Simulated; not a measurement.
# Ni4Se4PdSr2O3, a composed functional: a self-consistent calculation at fixed positions

Program: an electronic-structure code (development build), plane waves with its own PAW datasets. The cell is a stack of two films. It was generated, and needn't be a real material.

## Input

Lengths are in Å, energies in eV and positions fractional. Keys for the starting density, mixing and convergence are left out.

```yaml
crystal:
  lattice:
    - [3.71569, -0.009882, 0.028027]
    - [0.012791, -4.858402, 0.020694]
    - [0.103489, -0.059032, 13.778529]
  atoms:
    - { symbol: Ni, position: [0.927991, 0.489896, 0.238252] }
    - { symbol: Ni, position: [0.488417, 0.499812, 0.504233] }
    - { symbol: Ni, position: [0.933848, 0.018002, 0.232832] }
    - { symbol: Ni, position: [0.468843, 0.984064, 0.504593] }
    - { symbol: Se, position: [0.9566, 0.735282, 0.046608] }
    - { symbol: Se, position: [0.477802, 0.744645, 0.322901] }
    - { symbol: Se, position: [0.454049, 0.251834, 0.140429] }
    - { symbol: Se, position: [0.946311, 0.244358, 0.412525] }
    - { symbol: Pd, position: [0.797869, 0.058781, 0.621455] }
    - { symbol: Sr, position: [0.80827, 0.068389, 0.910952] }
    - { symbol: Sr, position: [0.285359, 0.555195, 0.741231] }
    - { symbol: O, position: [0.821575, 0.076696, 0.754569] }
    - { symbol: O, position: [0.307439, 0.551253, 0.90306] }
    - { symbol: O, position: [0.807345, 0.576753, 0.628636] }
kpoints:
  mp_grid: { grid: [5, 4, 2], shift: [0.0, 0.5, 0.5] }
magnetization:
  spin_polarized: false
scf:
  occupations: { method: gaussian, width: 0.258 }
  lower_state_search: "off"
hamiltonian:
  pseudopotentials: { kind: paw }
  xc: { exchange: { pbe: 0.89, rpbe: 0.11 }, correlation: vwn5 }
basis:
  ecutwfc: 420
```

## Result

- Free energy: -61446.5102 eV per cell, -4389.0364 eV per atom (its zero depends on the PAW datasets)
- Energy extrapolated to zero smearing: -61446.3414 eV per cell
- Valence electrons: 192
- k-points at the start of the run: 20
- Spin: not polarised

Electrons near each atom are the smooth valence density's integral over a sphere (radii in Å: Ni 1.38, Se 1.40, Pd 1.40, Sr 1.40, O 0.95). The spheres may overlap, only waves up to 11 Å⁻¹ are summed, and the values aren't ionic charges.

| Atom | Electrons |
|---|---|
| Ni 1 | 17.66 |
| Ni 2 | 17.47 |
| Ni 3 | 17.63 |
| Ni 4 | 17.97 |
| Se 5 | 14.87 |
| Se 6 | 15.02 |
| Se 7 | 14.95 |
| Se 8 | 15.02 |
| Pd 9 | 17.70 |
| Sr 10 | 8.26 |
| Sr 11 | 8.20 |
| O 12 | 5.74 |
| O 13 | 5.53 |
| O 14 | 5.57 |

Long-wave Fourier components of the smooth valence density, as its integral over the cell times exp(-iG·r), in electrons:

| h k l | d, Å | Re | Im |
|---|---|---|---|
| 0 0 1 | 13.777 | -31.7 | -32.8 |
| 0 0 2 | 6.888 | -0.18 | -15.7 |
| 0 1 0 | 4.858 | 6.93 | -5.41 |
| 0 1 1 | 4.594 | -7.76 | 14.3 |
| 0 0 3 | 4.592 | -16.7 | 20.2 |
| 0 1 -1 | 4.570 | -4.35 | 3.43 |
| 0 1 2 | 3.986 | -3.66 | -4.19 |
| 0 1 -2 | 3.954 | 8.44 | 10.5 |
| 1 0 0 | 3.715 | 3.96 | 27.7 |
| 1 0 1 | 3.601 | 27.3 | -19.9 |
| 1 0 -1 | 3.574 | 26.9 | 4.18 |
| 0 0 4 | 3.444 | 24.9 | 6.05 |
| 0 1 3 | 3.352 | -4.20 | 33.5 |
| 0 1 -3 | 3.323 | 7.56 | 19.5 |

This state isn't known to be the ground state.
